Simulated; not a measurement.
# Zn3Ca6N6, a composed functional: a self-consistent calculation at fixed positions

Program: an electronic-structure code (development build), plane waves with its own PAW datasets. The cell is a slab in vacuum. It was generated, and needn't be a real material.

## Input

Lengths are in Å, energies in eV and positions fractional. Keys for the starting density, mixing and convergence are left out.

```yaml
crystal:
  lattice:
    - [6.806223, 0.0, 0.0]
    - [0.934491, 3.488196, 0.0]
    - [0.0, 0.0, 26.31274986]
  atoms:
    - { symbol: Zn, position: [0.076307, 0.976887, 0.36577964] }
    - { symbol: Zn, position: [0.228303, 0.846341, 0.50411897] }
    - { symbol: Zn, position: [0.347, 0.782785, 0.63115963] }
    - { symbol: Ca, position: [0.43537, 0.215427, 0.4295745] }
    - { symbol: Ca, position: [0.603774, 0.198349, 0.54529619] }
    - { symbol: Ca, position: [0.721592, 0.107655, 0.67696269] }
    - { symbol: Ca, position: [0.705377, 0.679104, 0.32303731] }
    - { symbol: Ca, position: [0.85877, 0.575922, 0.45739044] }
    - { symbol: Ca, position: [0.958114, 0.532681, 0.59062049] }
    - { symbol: "N", position: [0.814203, 0.083569, 0.38925325] }
    - { symbol: "N", position: [0.938561, 0.052125, 0.52232164] }
    - { symbol: "N", position: [0.066326, 0.924753, 0.65446142] }
    - { symbol: "N", position: [0.367099, 0.8839, 0.35167564] }
    - { symbol: "N", position: [0.49342, 0.808388, 0.4791154] }
    - { symbol: "N", position: [0.611058, 0.673139, 0.61235326] }
kpoints:
  mp_grid: { grid: [3, 5, 1], shift: [0.5, 0.0, 0.0] }
magnetization:
  spin_polarized: false
scf:
  occupations: { method: gaussian, width: 0.1141 }
  lower_state_search: "off"
hamiltonian:
  pseudopotentials: { kind: paw }
  xc: { exchange: { slater: 0.7, rpbe: 0.3 }, correlation: lyp }
efield:
  axis: 3
  dipole_correction: true
  amplitude: 0.02
basis:
  ecutwfc: 420
```

## Result

- Free energy: -22625.0047 eV per cell, -1508.3336 eV per atom (its zero depends on the PAW datasets)
- Energy extrapolated to zero smearing: -22624.9862 eV per cell
- Valence electrons: 126
- k-points at the start of the run: 8
- Spin: not polarised

Electrons near each atom are the smooth valence density's integral over a sphere (radii in Å: Zn 1.40, Ca 1.40, N 1.02). The spheres may overlap, only waves up to 11 Å⁻¹ are summed, and the values aren't ionic charges.

| Atom | Electrons |
|---|---|
| Zn 1 | 11.74 |
| Zn 2 | 11.66 |
| Zn 3 | 11.80 |
| Ca 4 | 8.95 |
| Ca 5 | 8.66 |
| Ca 6 | 8.51 |
| Ca 7 | 8.48 |
| Ca 8 | 8.56 |
| Ca 9 | 8.63 |
| N 10 | 4.71 |
| N 11 | 4.71 |
| N 12 | 4.59 |
| N 13 | 4.53 |
| N 14 | 4.88 |
| N 15 | 4.80 |

Long-wave Fourier components of the smooth valence density, as the integral over the cell of the density times exp(-iG·r), in electrons:

| h k l | d, Å | Re | Im |
|---|---|---|---|
| 0 0 1 | 26.313 | -96.4 | 1.60 |
| 0 0 2 | 13.156 | 32.2 | -2.17 |
| 0 0 3 | 8.771 | 17.0 | 1.38 |
| 0 0 4 | 6.578 | -23.3 | 0.28 |
| 1 0 0 | 6.574 | -0.77 | 5.55 |
| 1 0 1 | 6.378 | 0.45 | -3.73 |
| 1 0 -1 | 6.378 | 0.78 | 1.09 |
| 1 0 2 | 5.881 | -0.28 | -1.87 |
| 1 0 -2 | 5.881 | -1.35 | -9.01 |
| 0 0 5 | 5.263 | -0.97 | -2.04 |
| 1 0 3 | 5.261 | 0.87 | 3.39 |
| 1 0 -3 | 5.261 | 3.40 | 7.10 |
| 1 0 4 | 4.650 | -1.25 | -1.96 |
| 1 0 -4 | 4.650 | -5.75 | 4.66 |

This state isn't known to be the ground state.
